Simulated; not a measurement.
# Dy2N4H8, PBE: a self-consistent calculation at fixed positions

Program: an electronic-structure code (development build), plane waves with its own PAW datasets. The cell is a known structure type with other elements put in, then strained and with its atoms displaced. It was generated, and needn't be a real material.

## Input

Lengths are in Å, energies in eV and positions fractional. Keys for the starting density, mixing and convergence are left out.

```yaml
crystal:
  lattice:
    - [0.020515, 5.215458, 0.004302]
    - [5.253751, 0.020515, -0.000643]
    - [2.637777, 2.613676, -5.315986]
  atoms:
    - { symbol: Dy, position: [0.005647, 0.990192, 0.994818] }
    - { symbol: Dy, position: [0.744363, 0.244456, 0.513138] }
    - { symbol: "N", position: [0.248714, 0.257727, 0.500737] }
    - { symbol: "N", position: [0.990149, 0.501632, 0.001164] }
    - { symbol: "N", position: [0.501231, 0.993975, 0.996761] }
    - { symbol: "N", position: [0.763552, 0.748758, 0.497688] }
    - { symbol: H, position: [0.299129, 0.461644, 0.386501] }
    - { symbol: H, position: [0.210081, 0.55344, 0.883235] }
    - { symbol: H, position: [0.305363, 0.143665, 0.392909] }
    - { symbol: H, position: [0.892316, 0.558918, 0.888048] }
    - { symbol: H, position: [0.433528, 0.098457, 0.114921] }
    - { symbol: H, position: [0.544804, 0.689575, 0.612425] }
    - { symbol: H, position: [0.442495, 0.77469, 0.096766] }
    - { symbol: H, position: [0.84993, 0.692911, 0.616705] }
kpoints:
  mp_grid: { grid: [4, 4, 4], shift: [0.5, 0.0, 0.0] }
magnetization:
  spin_polarized: false
scf:
  occupations: { method: fermi_dirac }
  lower_state_search: "off"
hamiltonian:
  pseudopotentials: { kind: paw }
  xc: pbe
basis:
  ecutwfc: 420
```

## Result

- Free energy: -22873.8355 eV per cell, -1633.8454 eV per atom (its zero depends on the PAW datasets)
- Energy extrapolated to zero smearing: -22873.0173 eV per cell
- Valence electrons: 68
- k-points at the start of the run: 32
- Spin: not polarised

Electrons near each atom are the smooth valence density's integral over a sphere (radii in Å: Dy 1.40, N 1.02, H 0.66). The spheres may overlap, only waves up to 11 Å⁻¹ are summed, and the values aren't ionic charges.

| Atom | Electrons |
|---|---|
| Dy 1 | 17.89 |
| Dy 2 | 17.89 |
| N 3 | 5.26 |
| N 4 | 5.23 |
| N 5 | 5.19 |
| N 6 | 5.26 |
| H 7 | 1.04 |
| H 8 | 0.92 |
| H 9 | 0.91 |
| H 10 | 1.00 |
| H 11 | 0.88 |
| H 12 | 0.94 |
| H 13 | 0.93 |
| H 14 | 1.03 |

Long-wave Fourier components of the smooth valence density, as its integral over the cell times exp(-iG·r), in electrons:

| h k l | d, Å | Re | Im |
|---|---|---|---|
| 0 0 1 | 5.318 | 0.06 | 2.05 |
| 0 1 1 | 4.711 | 15.7 | 16.7 |
| 0 1 0 | 4.710 | 15.0 | -13.5 |
| 1 0 0 | 4.686 | 14.6 | 14.4 |
| 1 0 1 | 4.680 | 13.5 | -14.6 |
| 1 1 1 | 3.716 | 0.07 | 0.09 |
| 1 -1 0 | 3.687 | 0.03 | -1.71 |
| 1 1 0 | 3.047 | 9.49 | 1.31 |
| 1 1 2 | 3.045 | 9.46 | -0.30 |
| 1 -1 -1 | 3.032 | 9.45 | -0.46 |
| 1 -1 1 | 3.028 | 9.50 | -1.89 |
| 0 1 2 | 2.939 | 11.8 | -11.7 |
| 0 1 -1 | 2.938 | 12.5 | 14.3 |
| 1 0 -1 | 2.934 | 14.9 | -14.2 |

This state isn't known to be the ground state.
